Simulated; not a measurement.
# Ir3V4, PBE: a self-consistent calculation at fixed positions

Program: an electronic-structure code (development build), plane waves with its own PAW datasets. The cell is a known structure type with other elements put in, at an estimated volume. It was generated, and needn't be a real material.

## Input

Lengths are in Å, energies in eV and positions fractional. Keys for the starting density, mixing and convergence are left out.

```yaml
crystal:
  lattice:
    - [0.0, 3.621296, 0.0]
    - [5.449778, -1.810648, 0.0]
    - [1.101735, 0.0, -4.492253]
  atoms:
    - { symbol: Ir, position: [0.22, 0.44, 0.65] }
    - { symbol: Ir, position: [0.78, 0.56, 0.35] }
    - { symbol: V, position: [0.18, 0.36, 0.2] }
    - { symbol: V, position: [0.82, 0.64, 0.8] }
    - { symbol: Ir, position: [0.0, 0.0, 0.0] }
    - { symbol: V, position: [0.428, 0.856, 0.325] }
    - { symbol: V, position: [0.572, 0.144, 0.675] }
kpoints:
  mp_grid: { grid: [5, 4, 4], shift: [0.0, 0.5, 0.5] }
magnetization:
  spin_polarized: false
scf:
  occupations: { method: fermi_dirac }
  lower_state_search: "off"
hamiltonian:
  pseudopotentials: { kind: paw }
  xc: pbe
basis:
  ecutwfc: 420
```

## Result

- Free energy: -47447.9282 eV per cell, -6778.2755 eV per atom (its zero depends on the PAW datasets)
- Energy extrapolated to zero smearing: -47447.7910 eV per cell
- Valence electrons: 103
- k-points at the start of the run: 40
- Spin: not polarised

Electrons near each atom are the smooth valence density's integral over a sphere (radii in Å: Ir 1.40, V 1.40). The spheres may overlap, only waves up to 11 Å⁻¹ are summed, and the values aren't ionic charges.

| Atom | Electrons |
|---|---|
| Ir 1 | 17.59 |
| Ir 2 | 17.59 |
| V 3 | 13.46 |
| V 4 | 13.46 |
| Ir 5 | 16.80 |
| V 6 | 13.17 |
| V 7 | 13.17 |

Long-wave Fourier components of the smooth valence density, as its integral over the cell times exp(-iG·r), in electrons:

| h k l | d, Å | Re | Im |
|---|---|---|---|
| 0 1 0 | 5.293 | -12.6 | 0.00 |
| 0 0 1 | 4.492 | -5.36 | 0.00 |
| 0 1 1 | 3.916 | 22.9 | 0.00 |
| 1 0 0 | 3.426 | 6.64 | 0.00 |
| 1 -1 0 | 3.426 | 6.64 | 0.00 |
| 0 1 -1 | 3.082 | 7.72 | 0.00 |
| 1 0 1 | 2.832 | 10.8 | 0.00 |
| 1 -1 -1 | 2.832 | 10.8 | 0.00 |
| 0 2 0 | 2.647 | 15.0 | 0.00 |
| 1 0 -1 | 2.628 | 20.0 | 0.00 |
| 1 -1 1 | 2.628 | 20.0 | 0.00 |
| 0 2 1 | 2.563 | 19.3 | 0.00 |
| 1 1 0 | 2.527 | -17.7 | 0.00 |
| 1 -2 0 | 2.527 | -17.7 | 0.00 |

This state isn't known to be the ground state.
